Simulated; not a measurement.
# Ni4Lu2, a composed functional: a self-consistent calculation at fixed positions

Program: an electronic-structure code (development build), plane waves with its own PAW datasets. The cell is a known structure type with other elements put in, then strained and with its atoms displaced. It was generated, and needn't be a real material.

## Input

Lengths are in Å, energies in eV and positions fractional. Keys for the starting density, mixing and convergence are left out.

```yaml
crystal:
  lattice:
    - [-0.001637, 3.575885, 3.571107]
    - [3.569029, 0.000483, 3.568986]
    - [3.571399, 3.576135, -0.001887]
  atoms:
    - { symbol: Ni, position: [0.60751, 0.628676, 0.638268] }
    - { symbol: Ni, position: [0.142132, 0.596744, 0.638404] }
    - { symbol: Ni, position: [0.637246, 0.603772, 0.132301] }
    - { symbol: Ni, position: [0.603809, 0.109963, 0.642772] }
    - { symbol: Lu, position: [0.969414, 0.004052, 0.037775] }
    - { symbol: Lu, position: [0.272379, 0.21974, 0.278299] }
kpoints:
  mp_grid: { grid: [4, 5, 4], shift: [0.5, 0.5, 0.5] }
magnetization:
  spin_polarized: false
scf:
  occupations: { method: fermi_dirac }
  lower_state_search: "off"
hamiltonian:
  pseudopotentials: { kind: paw }
  xc: { exchange: { rpbe: 0.31, slater: 0.69 }, correlation: vwn5 }
basis:
  ecutwfc: 420
```

## Result

- Free energy: -52418.5673 eV per cell, -8736.4279 eV per atom (its zero depends on the PAW datasets)
- Energy extrapolated to zero smearing: -52418.4947 eV per cell
- Valence electrons: 122
- k-points at the start of the run: 40
- Spin: not polarised

Electrons near each atom are the smooth valence density's integral over a sphere (radii in Å: Ni 1.38, Lu 1.40). The spheres may overlap, only waves up to 11 Å⁻¹ are summed, and the values aren't ionic charges.

| Atom | Electrons |
|---|---|
| Ni 1 | 17.81 |
| Ni 2 | 17.78 |
| Ni 3 | 17.81 |
| Ni 4 | 17.82 |
| Lu 5 | 23.04 |
| Lu 6 | 23.05 |

Long-wave Fourier components of the smooth valence density, as its integral over the cell times exp(-iG·r), in electrons:

| h k l | d, Å | Re | Im |
|---|---|---|---|
| 0 0 1 | 4.127 | -3.23 | -0.22 |
| 1 0 0 | 4.127 | -7.83 | 2.71 |
| 1 1 1 | 4.124 | 2.01 | -4.49 |
| 0 1 0 | 4.123 | 0.13 | -0.69 |
| 1 0 1 | 3.576 | 6.28 | 4.70 |
| 0 1 1 | 3.571 | -1.89 | -5.05 |
| 1 1 0 | 3.571 | -2.50 | 1.86 |
| 1 1 2 | 2.527 | 29.2 | -9.02 |
| 2 1 1 | 2.527 | 29.8 | 0.12 |
| 0 1 -1 | 2.527 | 29.3 | 7.94 |
| 1 -1 0 | 2.526 | 29.6 | 0.40 |
| 1 0 -1 | 2.526 | 28.7 | 13.0 |
| 1 2 1 | 2.524 | 30.6 | 0.93 |
| 1 0 2 | 2.156 | 35.6 | 23.6 |

This state isn't known to be the ground state.
